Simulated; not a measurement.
# Rb2PtBr6, PBE: a self-consistent calculation at fixed positions

Program: an electronic-structure code (development build), plane waves with its own PAW datasets. The cell is a known structure type with other elements put in, then strained and with its atoms displaced. It was generated, and needn't be a real material.

## Input

Lengths are in Å, energies in eV and positions fractional. Keys for the starting density, mixing and convergence are left out.

```yaml
crystal:
  lattice:
    - [-0.09031, 5.114665, 5.183031]
    - [4.918865, 0.135989, 4.956733]
    - [5.042068, 5.01157, 0.012785]
  atoms:
    - { symbol: Rb, position: [0.22996, 0.267126, 0.27684] }
    - { symbol: Rb, position: [0.770357, 0.747395, 0.746004] }
    - { symbol: Pt, position: [0.053252, 0.970209, 0.95109] }
    - { symbol: Br, position: [0.754942, 0.253443, 0.20962] }
    - { symbol: Br, position: [0.251282, 0.756022, 0.236692] }
    - { symbol: Br, position: [0.230758, 0.735001, 0.798068] }
    - { symbol: Br, position: [0.7591, 0.228615, 0.766475] }
    - { symbol: Br, position: [0.264026, 0.25138, 0.724316] }
    - { symbol: Br, position: [0.745574, 0.772156, 0.239032] }
kpoints:
  mp_grid: { grid: [3, 3, 3], shift: [0.0, 0.0, 0.0] }
magnetization:
  spin_polarized: false
scf:
  occupations: { method: fermi_dirac }
  lower_state_search: "off"
hamiltonian:
  pseudopotentials: { kind: paw }
  xc: pbe
basis:
  ecutwfc: 420
```

## Result

- Free energy: -35761.6463 eV per cell, -3973.5163 eV per atom (its zero depends on the PAW datasets)
- Energy extrapolated to zero smearing: -35761.6322 eV per cell
- Valence electrons: 78
- k-points at the start of the run: 14
- Spin: not polarised

Electrons near each atom are the smooth valence density's integral over a sphere (radii in Å: Rb 1.40, Pt 1.40, Br 1.40). The spheres may overlap, only waves up to 11 Å⁻¹ are summed, and the values aren't ionic charges.

| Atom | Electrons |
|---|---|
| Rb 1 | 7.47 |
| Rb 2 | 7.47 |
| Pt 3 | 17.56 |
| Br 4 | 6.08 |
| Br 5 | 6.13 |
| Br 6 | 7.06 |
| Br 7 | 6.15 |
| Br 8 | 6.10 |
| Br 9 | 6.04 |

Long-wave Fourier components of the smooth valence density, as its integral over the cell times exp(-iG·r), in electrons:

| h k l | d, Å | Re | Im |
|---|---|---|---|
| 1 0 0 | 5.965 | 17.0 | -4.89 |
| 1 1 1 | 5.826 | 18.2 | 2.42 |
| 0 0 1 | 5.805 | 16.9 | 4.47 |
| 0 1 0 | 5.619 | 15.2 | 2.75 |
| 1 1 0 | 5.056 | 11.7 | 0.47 |
| 0 1 1 | 5.022 | 10.4 | 9.19 |
| 1 0 1 | 4.991 | 11.6 | 2.05 |
| 1 0 -1 | 3.641 | 12.7 | -6.37 |
| 2 1 1 | 3.640 | 14.6 | -2.31 |
| 1 1 2 | 3.554 | 13.7 | 4.37 |
| 1 -1 0 | 3.526 | 12.8 | -4.85 |
| 1 2 1 | 3.490 | 13.7 | 2.68 |
| 0 1 -1 | 3.470 | 14.3 | 0.14 |
| 2 1 0 | 3.119 | 9.58 | -4.96 |

This state isn't known to be the ground state.
